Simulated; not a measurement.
# EuIr2As2, r2SCAN: a self-consistent calculation at fixed positions

Program: an electronic-structure code (development build), plane waves with its own PAW datasets. The cell is a known structure type with other elements put in, then strained and with its atoms displaced. It was generated, and needn't be a real material.

## Input

Lengths are in Å, energies in eV and positions fractional. Keys for the starting density, mixing and convergence are left out.

```yaml
crystal:
  lattice:
    - [-0.073908, 4.002921, 0.059899]
    - [4.067067, -0.073908, -0.091595]
    - [2.130767, 1.876755, -5.954355]
  atoms:
    - { symbol: Eu, position: [0.992272, 0.9989, 0.984648] }
    - { symbol: Ir, position: [0.718259, 0.213022, 0.5184] }
    - { symbol: Ir, position: [0.302439, 0.739094, 0.505771] }
    - { symbol: As, position: [0.348995, 0.353916, 0.285564] }
    - { symbol: As, position: [0.624299, 0.624851, 0.721679] }
kpoints:
  mp_grid: { grid: [5, 5, 3], shift: [0.5, 0.5, 0.5] }
magnetization:
  spin_polarized: false
scf:
  occupations: { method: fermi_dirac }
  lower_state_search: standard
hamiltonian:
  pseudopotentials: { kind: paw }
  xc: r2scan
basis:
  ecutwfc: 500
```

## Result

- Free energy: -42401.2964 eV per cell, -8480.2593 eV per atom (its zero depends on the PAW datasets)
- Energy extrapolated to zero smearing: -42401.2035 eV per cell
- Valence electrons: 81
- k-points at the start of the run: 38
- Spin: not polarised

Electrons near each atom are the smooth valence density's integral over a sphere (radii in Å: Eu 1.40, Ir 1.40, As 1.40). The spheres may overlap, only waves up to 11 Å⁻¹ are summed, and the values aren't ionic charges.

| Atom | Electrons |
|---|---|
| Eu 1 | 14.69 |
| Ir 2 | 16.45 |
| Ir 3 | 16.55 |
| As 4 | 14.61 |
| As 5 | 15.09 |

Long-wave Fourier components of the smooth valence density, as its integral over the cell times exp(-iG·r), in electrons:

| h k l | d, Å | Re | Im |
|---|---|---|---|
| 0 0 1 | 5.932 | -20.4 | 3.74 |
| 0 1 1 | 3.896 | -3.48 | 0.51 |
| 1 0 0 | 3.823 | -9.76 | -0.26 |
| 0 1 0 | 3.792 | -1.67 | -0.65 |
| 1 0 1 | 3.758 | 2.55 | 0.06 |
| 0 0 2 | 2.966 | 10.3 | -0.32 |
| 1 -1 0 | 2.902 | 10.4 | 4.86 |
| 0 1 2 | 2.898 | 26.9 | 2.25 |
| 1 0 -1 | 2.853 | 31.7 | 1.42 |
| 1 1 1 | 2.800 | 10.2 | 3.67 |
| 1 0 2 | 2.773 | 22.2 | 3.54 |
| 0 1 -1 | 2.773 | 23.1 | 0.14 |
| 1 -1 -1 | 2.663 | 21.7 | -3.05 |
| 1 -1 1 | 2.555 | 20.7 | -3.68 |

This state isn't known to be the ground state.
